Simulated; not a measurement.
# Hg4N4Cl4Ni4, r2SCAN: a self-consistent calculation at fixed positions

Program: an electronic-structure code (development build), plane waves with its own PAW datasets. The cell is a known structure type with other elements put in, then strained and with its atoms displaced. It was generated, and needn't be a real material.

## Input

Lengths are in Å, energies in eV and positions fractional. Keys for the starting density, mixing and convergence are left out.

```yaml
crystal:
  lattice:
    - [9.890652, 0.062692, -0.108291]
    - [0.026091, 3.939082, 0.005401]
    - [-0.110854, 0.013286, 10.14727]
  atoms:
    - { symbol: Hg, position: [0.149959, 0.25744, 0.615897] }
    - { symbol: Hg, position: [0.340281, 0.769302, 0.113255] }
    - { symbol: Hg, position: [0.656537, 0.224681, 0.891717] }
    - { symbol: Hg, position: [0.844666, 0.749354, 0.394914] }
    - { symbol: "N", position: [0.482041, 0.241984, 0.390803] }
    - { symbol: "N", position: [0.022048, 0.746781, 0.882698] }
    - { symbol: "N", position: [0.971662, 0.299722, 0.106263] }
    - { symbol: "N", position: [0.528333, 0.753962, 0.613349] }
    - { symbol: Cl, position: [0.119142, 0.255822, 0.834319] }
    - { symbol: Cl, position: [0.36623, 0.731192, 0.325453] }
    - { symbol: Cl, position: [0.631082, 0.256161, 0.661646] }
    - { symbol: Cl, position: [0.867188, 0.743227, 0.178944] }
    - { symbol: Ni, position: [0.20067, 0.262573, 0.39708] }
    - { symbol: Ni, position: [0.301465, 0.749879, 0.893156] }
    - { symbol: Ni, position: [0.695683, 0.253353, 0.113628] }
    - { symbol: Ni, position: [0.818005, 0.744284, 0.604347] }
kpoints:
  mp_grid: { grid: [2, 5, 2], shift: [0.5, 0.5, 0.0] }
magnetization:
  spin_polarized: false
scf:
  occupations: { method: fermi_dirac, width: 0.0694 }
  lower_state_search: "off"
hamiltonian:
  pseudopotentials: { kind: paw }
  xc: r2scan
basis:
  ecutwfc: 500
```

## Result

- Free energy: -84531.5611 eV per cell, -5283.2226 eV per atom (its zero depends on the PAW datasets)
- Energy extrapolated to zero smearing: -84531.3475 eV per cell
- Valence electrons: 200
- k-points at the start of the run: 10
- Spin: not polarised

Electrons near each atom are the smooth valence density's integral over a sphere (radii in Å: Hg 1.40, N 1.02, Cl 1.28, Ni 1.38). The spheres may overlap, only waves up to 11 Å⁻¹ are summed, and the values aren't ionic charges.

| Atom | Electrons |
|---|---|
| Hg 1 | 18.77 |
| Hg 2 | 18.85 |
| Hg 3 | 18.69 |
| Hg 4 | 18.91 |
| N 5 | 4.17 |
| N 6 | 4.22 |
| N 7 | 4.19 |
| N 8 | 4.19 |
| Cl 9 | 6.24 |
| Cl 10 | 6.30 |
| Cl 11 | 6.16 |
| Cl 12 | 6.28 |
| Ni 13 | 17.21 |
| Ni 14 | 17.24 |
| Ni 15 | 17.21 |
| Ni 16 | 17.41 |

Long-wave Fourier components of the smooth valence density, as its integral over the cell times exp(-iG·r), in electrons:

| h k l | d, Å | Re | Im |
|---|---|---|---|
| 0 0 1 | 10.145 | -1.27 | -0.07 |
| 1 0 0 | 9.888 | 2.60 | 0.15 |
| 1 0 -1 | 7.160 | -27.9 | -3.98 |
| 1 0 1 | 7.005 | -26.4 | 1.80 |
| 0 0 2 | 5.073 | 18.7 | -0.83 |
| 2 0 0 | 4.944 | -57.8 | 1.43 |
| 1 0 -2 | 4.554 | -19.2 | 2.08 |
| 2 0 -1 | 4.483 | -35.3 | -6.06 |
| 1 0 2 | 4.474 | 20.8 | -0.24 |
| 2 0 1 | 4.407 | 31.3 | 1.28 |
| 0 1 0 | 3.939 | -0.67 | 0.31 |
| 1 1 0 | 3.676 | -3.32 | 3.05 |
| 0 1 1 | 3.675 | 9.33 | 1.02 |
| 0 1 -1 | 3.668 | -1.81 | -1.78 |

This state isn't known to be the ground state.
